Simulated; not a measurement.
# Pt3Zn, PBE: a self-consistent calculation at fixed positions

Program: an electronic-structure code (development build), plane waves with its own PAW datasets. The cell is strained, with displaced atoms. It was generated, and needn't be a real material.

## Input

Lengths are in Å, energies in eV and positions fractional. Keys for the starting density, mixing and convergence are left out.

```yaml
crystal:
  lattice:
    - [3.921995, 0.075703, -0.027881]
    - [0.075703, 3.948884, 0.103629]
    - [-0.027881, 0.103629, 3.933287]
  atoms:
    - { symbol: Pt, position: [0.945538, 0.516027, 0.48421] }
    - { symbol: Pt, position: [0.462077, 0.057518, 0.476256] }
    - { symbol: Pt, position: [0.497514, 0.491535, 0.943005] }
    - { symbol: Zn, position: [0.954397, 0.975782, 0.043662] }
kpoints:
  mp_grid: { grid: [5, 5, 5], shift: [0.0, 0.5, 0.5] }
magnetization:
  spin_polarized: false
scf:
  occupations: { method: fermi_dirac }
  lower_state_search: "off"
hamiltonian:
  pseudopotentials: { kind: paw }
  xc: pbe
basis:
  ecutwfc: 420
```

## Result

- Free energy: -40888.6348 eV per cell, -10222.1587 eV per atom (its zero depends on the PAW datasets)
- Energy extrapolated to zero smearing: -40888.5740 eV per cell
- Valence electrons: 66
- k-points at the start of the run: 63
- Spin: not polarised

Electrons near each atom are the smooth valence density's integral over a sphere (radii in Å: Pt 1.40, Zn 1.40). The spheres may overlap, only waves up to 11 Å⁻¹ are summed, and the values aren't ionic charges.

| Atom | Electrons |
|---|---|
| Pt 1 | 17.12 |
| Pt 2 | 17.11 |
| Pt 3 | 17.12 |
| Zn 4 | 11.49 |

Long-wave Fourier components of the smooth valence density, as its integral over the cell times exp(-iG·r), in electrons:

| h k l | d, Å | Re | Im |
|---|---|---|---|
| 0 1 0 | 3.942 | -4.57 | -2.60 |
| 0 0 1 | 3.929 | -4.66 | -1.25 |
| 1 0 0 | 3.920 | -4.45 | 3.81 |
| 0 1 1 | 2.860 | -1.13 | -2.99 |
| 1 1 0 | 2.836 | -2.54 | 2.99 |
| 1 0 -1 | 2.797 | -2.44 | 6.19 |
| 1 0 1 | 2.753 | -1.04 | -4.04 |
| 1 -1 0 | 2.727 | 0.70 | -9.11 |
| 0 1 -1 | 2.712 | -1.07 | 9.08 |
| 1 1 1 | 2.329 | 30.1 | 7.42 |
| 1 -1 -1 | 2.292 | 28.3 | 5.86 |
| 1 1 -1 | 2.271 | 28.0 | 1.39 |
| 1 -1 1 | 2.192 | 25.5 | 10.2 |
| 0 2 0 | 1.971 | 22.9 | -2.82 |

This state isn't known to be the ground state.
